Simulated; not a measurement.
# NaN2Rh, PBE0: a self-consistent calculation at fixed positions

Program: an electronic-structure code (development build), plane waves with its own PAW datasets. The cell is a known structure type with other elements put in, at an estimated volume. It was generated, and needn't be a real material.

## Input

Lengths are in Å, energies in eV and positions fractional. Keys for the starting density, mixing and convergence are left out.

```yaml
crystal:
  lattice:
    - [3.119809, 0.0, 0.0]
    - [-1.559905, 2.701837, 0.0]
    - [0.0, -1.801221, 5.213782]
  atoms:
    - { symbol: Na, position: [0.0, 0.0, 0.0] }
    - { symbol: "N", position: [0.234, 0.468, 0.702] }
    - { symbol: "N", position: [0.766, 0.532, 0.298] }
    - { symbol: Rh, position: [0.5, 0.0, 0.5], spin: 1.0 }
kpoints:
  mp_grid: { grid: [7, 7, 4], shift: [0, 0, 0] }
magnetization:
  spin_polarized: true
scf:
  occupations: { method: fermi_dirac }
hamiltonian:
  pseudopotentials: { kind: paw }
  xc: pbe0
basis:
  ecutwfc: 420
```

## Result

- Free energy: -8656.1272 eV per cell, -2164.0318 eV per atom (its zero depends on the PAW datasets)
- Energy extrapolated to zero smearing: -8656.1214 eV per cell
- Valence electrons: 36
- k-points at the start of the run: 60
- Spin: collinear
- Total spin moment of the cell: about 2.0 μB

Electrons near each atom are the smooth valence density's integral over a sphere (radii in Å: Na 1.40, N 1.02, Rh 1.40). The spheres may overlap, only waves up to 11 Å⁻¹ are summed, and the values aren't ionic charges. The spin moments are the program's own, from other spheres that don't overlap.

| Atom | Electrons | Spin moment, μB |
|---|---|---|
| Na 1 | 8.59 | 0.01 |
| N 2 | 4.78 | 0.61 |
| N 3 | 4.78 | 0.61 |
| Rh 4 | 16.66 | 0.52 |

Long-wave Fourier components of the smooth valence density, as its integral over the cell times exp(-iG·r), in electrons:

| h k l | d, Å | Re | Im |
|---|---|---|---|
| 0 0 1 | 5.214 | -8.94 | 0.00 |
| 1 0 0 | 2.662 | -2.57 | 0.00 |
| 1 -1 0 | 2.662 | -2.57 | 0.00 |
| 0 1 -1 | 2.662 | -2.57 | 0.00 |
| 0 0 2 | 2.607 | 10.6 | 0.00 |
| 0 1 0 | 2.554 | 9.64 | 0.00 |
| 1 0 -1 | 2.554 | 9.63 | 0.00 |
| 1 -1 1 | 2.554 | 9.63 | 0.00 |
| 0 1 -2 | 2.223 | 17.9 | 0.00 |
| 1 0 1 | 2.223 | 17.9 | 0.00 |
| 1 -1 -1 | 2.223 | 17.9 | 0.00 |
| 1 -1 2 | 2.045 | 0.51 | 0.00 |
| 0 1 1 | 2.045 | 0.51 | 0.00 |
| 1 0 -2 | 2.045 | 0.51 | 0.00 |

This state isn't known to be the ground state.
